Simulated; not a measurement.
# Au2Si2Ce, a composed functional: a self-consistent calculation at fixed positions

Program: an electronic-structure code (development build), plane waves with its own PAW datasets. The cell is strained, with displaced atoms. It was generated, and needn't be a real material.

## Input

Lengths are in Å, energies in eV and positions fractional. Keys for the starting density, mixing and convergence are left out.

```yaml
crystal:
  lattice:
    - [-0.005164, 4.391223, 0.033295]
    - [4.34614, -0.005164, -0.00693]
    - [2.17869, 2.153623, -5.100497]
  atoms:
    - { symbol: Au, position: [0.713366, 0.240556, 0.51938] }
    - { symbol: Au, position: [0.309729, 0.841689, 0.479561] }
    - { symbol: Si, position: [0.416252, 0.352933, 0.241813] }
    - { symbol: Si, position: [0.623212, 0.696076, 0.796471] }
    - { symbol: Ce, position: [0.972, 0.969998, 0.035806] }
kpoints:
  mp_grid: { grid: [5, 5, 4], shift: [0.0, 0.0, 0.5] }
magnetization:
  spin_polarized: false
scf:
  occupations: { method: methfessel_paxton, width: 0.1541 }
  lower_state_search: standard
hamiltonian:
  pseudopotentials: { kind: paw }
  xc: { exchange: r2scan, correlation: pbe }
basis:
  ecutwfc: 500
```

## Result

- Free energy: -34191.1104 eV per cell, -6838.2221 eV per atom (its zero depends on the PAW datasets)
- Energy extrapolated to zero smearing: -34191.1143 eV per cell
- Valence electrons: 58
- k-points at the start of the run: 50
- Spin: not polarised

Electrons near each atom are the smooth valence density's integral over a sphere (radii in Å: Au 1.40, Si 1.40, Ce 1.40). The spheres may overlap, only waves up to 11 Å⁻¹ are summed, and the values aren't ionic charges.

| Atom | Electrons |
|---|---|
| Au 1 | 18.18 |
| Au 2 | 18.25 |
| Si 3 | 4.15 |
| Si 4 | 3.67 |
| Ce 5 | 9.27 |

Long-wave Fourier components of the smooth valence density, as the integral over the cell of the density times exp(-iG·r), in electrons:

| h k l | d, Å | Re | Im |
|---|---|---|---|
| 0 0 1 | 5.113 | -22.6 | -2.09 |
| 1 0 0 | 4.057 | -5.12 | 2.27 |
| 1 0 1 | 4.013 | 8.87 | 0.05 |
| 0 1 1 | 4.005 | -2.25 | 2.21 |
| 0 1 0 | 3.995 | 13.3 | -0.71 |
| 1 -1 0 | 3.092 | -16.9 | -4.50 |
| 1 1 1 | 3.085 | -13.4 | 6.65 |
| 1 0 -1 | 2.713 | 12.9 | 0.79 |
| 0 1 2 | 2.686 | 4.99 | -1.34 |
| 0 1 -1 | 2.678 | -4.33 | 3.83 |
| 1 0 2 | 2.673 | 3.09 | -1.18 |
| 1 -1 -1 | 2.662 | 24.6 | 4.63 |
| 1 1 0 | 2.652 | 19.0 | -4.17 |
| 1 1 2 | 2.632 | 22.2 | -6.74 |

This state isn't known to be the ground state. Spin polarisation was switched off, and a magnetic state may lie much lower.
